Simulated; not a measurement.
# Ti4Cd2, PBE: a self-consistent calculation at fixed positions

Program: an electronic-structure code (development build), plane waves with its own PAW datasets. The cell is disordered. It was generated, and needn't be a real material.

## Input

Lengths are in Å, energies in eV and positions fractional. Keys for the starting density, mixing and convergence are left out.

```yaml
crystal:
  lattice:
    - [5.201258, -0.238308, -1.068187]
    - [0.262077, 5.030902, 0.409506]
    - [0.628897, -0.554073, 4.572389]
  atoms:
    - { symbol: Ti, position: [0.067097, 0.210186, 0.158036] }
    - { symbol: Ti, position: [0.568287, 0.201793, 0.376688] }
    - { symbol: Ti, position: [0.187288, 0.927856, 0.652819] }
    - { symbol: Ti, position: [0.447689, 0.484007, 0.88144] }
    - { symbol: Cd, position: [0.959674, 0.452781, 0.661291] }
    - { symbol: Cd, position: [0.67491, 0.959458, 0.873852] }
kpoints:
  mp_grid: { grid: [4, 4, 4], shift: [0.5, 0.5, 0.5] }
magnetization:
  spin_polarized: false
scf:
  occupations: { method: fermi_dirac }
  lower_state_search: "off"
hamiltonian:
  pseudopotentials: { kind: paw }
  xc: pbe
basis:
  ecutwfc: 420
```

## Result

- Free energy: -26503.1179 eV per cell, -4417.1863 eV per atom (its zero depends on the PAW datasets)
- Energy extrapolated to zero smearing: -26502.9533 eV per cell
- Valence electrons: 88
- k-points at the start of the run: 32
- Spin: not polarised

Electrons near each atom are the smooth valence density's integral over a sphere (radii in Å: Ti 1.40, Cd 1.40). The spheres may overlap, only waves up to 11 Å⁻¹ are summed, and the values aren't ionic charges.

| Atom | Electrons |
|---|---|
| Ti 1 | 10.93 |
| Ti 2 | 10.93 |
| Ti 3 | 10.85 |
| Ti 4 | 10.85 |
| Cd 5 | 19.08 |
| Cd 6 | 19.08 |

Long-wave Fourier components of the smooth valence density, as its integral over the cell times exp(-iG·r), in electrons:

| h k l | d, Å | Re | Im |
|---|---|---|---|
| 1 0 0 | 5.305 | 3.29 | 7.36 |
| 0 1 0 | 5.051 | 4.62 | -16.3 |
| 0 0 1 | 4.638 | 2.82 | 25.6 |
| 1 -1 0 | 3.681 | -11.0 | 9.25 |
| 1 1 0 | 3.636 | -9.51 | 1.41 |
| 1 0 -1 | 3.601 | -5.44 | 1.78 |
| 0 1 -1 | 3.473 | 20.0 | 8.15 |
| 1 0 1 | 3.392 | -15.0 | 8.86 |
| 0 1 1 | 3.362 | -6.29 | -1.13 |
| 1 1 -1 | 2.956 | 0.46 | 13.5 |
| 1 -1 -1 | 2.909 | 20.0 | 29.9 |
| 1 -1 1 | 2.858 | 11.8 | 11.3 |
| 1 1 1 | 2.776 | -0.02 | 0.10 |
| 2 0 0 | 2.653 | 12.6 | -14.3 |

This state isn't known to be the ground state.
